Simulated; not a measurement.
# Sr2Br2Cu2Te2, r2SCAN: a self-consistent calculation at fixed positions

Program: an electronic-structure code (development build), plane waves with its own PAW datasets. The cell is a known structure type with other elements put in, at an estimated volume. It was generated, and needn't be a real material.

## Input

Lengths are in Å, energies in eV and positions fractional. Keys for the starting density, mixing and convergence are left out.

```yaml
crystal:
  lattice:
    - [4.438313, 0.0, 0.0]
    - [0.0, 4.438313, 0.0]
    - [0.0, 0.0, 9.714699]
  atoms:
    - { symbol: Sr, position: [0.25, 0.25, 0.1677] }
    - { symbol: Sr, position: [0.75, 0.75, 0.8323] }
    - { symbol: Br, position: [0.25, 0.25, 0.6648] }
    - { symbol: Br, position: [0.75, 0.75, 0.3352] }
    - { symbol: Cu, position: [0.25, 0.75, 0.0] }
    - { symbol: Cu, position: [0.75, 0.25, 0.0] }
    - { symbol: Te, position: [0.25, 0.75, 0.5] }
    - { symbol: Te, position: [0.75, 0.25, 0.5] }
kpoints:
  mp_grid: { grid: [4, 4, 2], shift: [0.0, 0.0, 0.5] }
magnetization:
  spin_polarized: false
scf:
  occupations: { method: gaussian, width: 0.017 }
  lower_state_search: "off"
hamiltonian:
  pseudopotentials: { kind: paw }
  xc: r2scan
basis:
  ecutwfc: 500
```

## Result

- Free energy: -39943.5030 eV per cell, -4992.9379 eV per atom (its zero depends on the PAW datasets)
- Energy extrapolated to zero smearing: -39943.5005 eV per cell
- Valence electrons: 104
- k-points at the start of the run: 6
- Spin: not polarised

Electrons near each atom are the smooth valence density's integral over a sphere (radii in Å: Sr 1.40, Br 1.40, Cu 1.40, Te 1.40). The spheres may overlap, only waves up to 11 Å⁻¹ are summed, and the values aren't ionic charges.

| Atom | Electrons |
|---|---|
| Sr 1 | 8.11 |
| Sr 2 | 8.11 |
| Br 3 | 6.34 |
| Br 4 | 6.34 |
| Cu 5 | 18.47 |
| Cu 6 | 18.47 |
| Te 7 | 14.16 |
| Te 8 | 14.16 |

Long-wave Fourier components of the smooth valence density, as its integral over the cell times exp(-iG·r), in electrons:

| h k l | d, Å | Re | Im |
|---|---|---|---|
| 0 0 1 | 9.715 | 9.25 | 0.00 |
| 0 0 2 | 4.857 | 47.6 | 0.00 |
| 0 1 1 | 4.037 | -3.22 | 0.00 |
| 0 1 -1 | 4.037 | 3.22 | 0.00 |
| 1 0 1 | 4.037 | -3.22 | 0.00 |
| 1 0 -1 | 4.037 | 3.22 | 0.00 |
| 0 1 2 | 3.276 | -14.4 | 0.00 |
| 0 1 -2 | 3.276 | 14.4 | 0.00 |
| 1 0 2 | 3.276 | -14.4 | 0.00 |
| 1 0 -2 | 3.276 | 14.4 | 0.00 |
| 0 0 3 | 3.238 | 6.95 | 0.00 |
| 1 1 0 | 3.138 | 33.2 | 0.00 |
| 1 -1 0 | 3.138 | -33.2 | 0.00 |
| 1 1 1 | 2.986 | 8.80 | 0.00 |

This state isn't known to be the ground state.
